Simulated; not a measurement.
# As4Eu2Mn4, PBE: a self-consistent calculation at fixed positions

Program: an electronic-structure code (development build), plane waves with its own PAW datasets. The cell is a slab in vacuum. It was generated, and needn't be a real material.

## Input

Lengths are in Å, energies in eV and positions fractional. Keys for the starting density, mixing and convergence are left out.

```yaml
crystal:
  lattice:
    - [7.012824, 0.0, 0.0]
    - [0.019389, -4.318955, 0.0]
    - [0.0, 0.0, 14.874393]
  atoms:
    - { symbol: As, position: [0.251254, 0.39835, 0.019774] }
    - { symbol: As, position: [0.256313, 0.960821, 0.294394] }
    - { symbol: As, position: [0.760093, 0.948196, 0.13398] }
    - { symbol: As, position: [0.770129, 0.468737, 0.357468] }
    - { symbol: Eu, position: [0.005946, 0.37304, 0.205344] }
    - { symbol: Eu, position: [0.006481, 0.883899, 0.452749] }
    - { symbol: Mn, position: [0.612394, 0.45593, 0.03073] }
    - { symbol: Mn, position: [0.672337, 0.943551, 0.267097] }
    - { symbol: Mn, position: [0.379957, 0.946965, 0.13398] }
    - { symbol: Mn, position: [0.389984, 0.427824, 0.394771] }
kpoints:
  mp_grid: { grid: [3, 4, 1], shift: [0.5, 0.5, 0.0] }
magnetization:
  spin_polarized: false
scf:
  occupations: { method: fermi_dirac }
  lower_state_search: "off"
hamiltonian:
  pseudopotentials: { kind: paw }
  xc: pbe
basis:
  ecutwfc: 420
```

## Result

- Free energy: -52531.7795 eV per cell, -5253.1780 eV per atom (its zero depends on the PAW datasets)
- Energy extrapolated to zero smearing: -52530.5213 eV per cell
- Valence electrons: 154
- k-points at the start of the run: 6
- Spin: not polarised

Electrons near each atom are the smooth valence density's integral over a sphere (radii in Å: As 1.40, Eu 1.40, Mn 1.40). The spheres may overlap, only waves up to 11 Å⁻¹ are summed, and the values aren't ionic charges.

| Atom | Electrons |
|---|---|
| As 1 | 13.78 |
| As 2 | 14.05 |
| As 3 | 14.39 |
| As 4 | 14.11 |
| Eu 5 | 14.78 |
| Eu 6 | 14.72 |
| Mn 7 | 13.91 |
| Mn 8 | 14.58 |
| Mn 9 | 14.06 |
| Mn 10 | 13.90 |

Long-wave Fourier components of the smooth valence density, as its integral over the cell times exp(-iG·r), in electrons:

| h k l | d, Å | Re | Im |
|---|---|---|---|
| 0 0 1 | 14.874 | 11.1 | -96.7 |
| 0 0 2 | 7.437 | -2.20 | 1.69 |
| 1 0 0 | 7.013 | -6.24 | 1.46 |
| 1 0 1 | 6.343 | -11.3 | 1.77 |
| 1 0 -1 | 6.343 | -24.7 | -3.23 |
| 1 0 2 | 5.102 | -1.09 | -7.19 |
| 1 0 -2 | 5.102 | -8.98 | -13.7 |
| 0 0 3 | 4.958 | 13.6 | -24.9 |
| 0 1 0 | 4.319 | 2.49 | -3.93 |
| 0 1 1 | 4.148 | -4.77 | -25.5 |
| 0 1 -1 | 4.148 | -5.17 | 3.96 |
| 1 0 3 | 4.048 | -24.1 | 5.58 |
| 1 0 -3 | 4.048 | -20.0 | -15.1 |
| 0 1 2 | 3.735 | -27.5 | -23.2 |

This state isn't known to be the ground state.
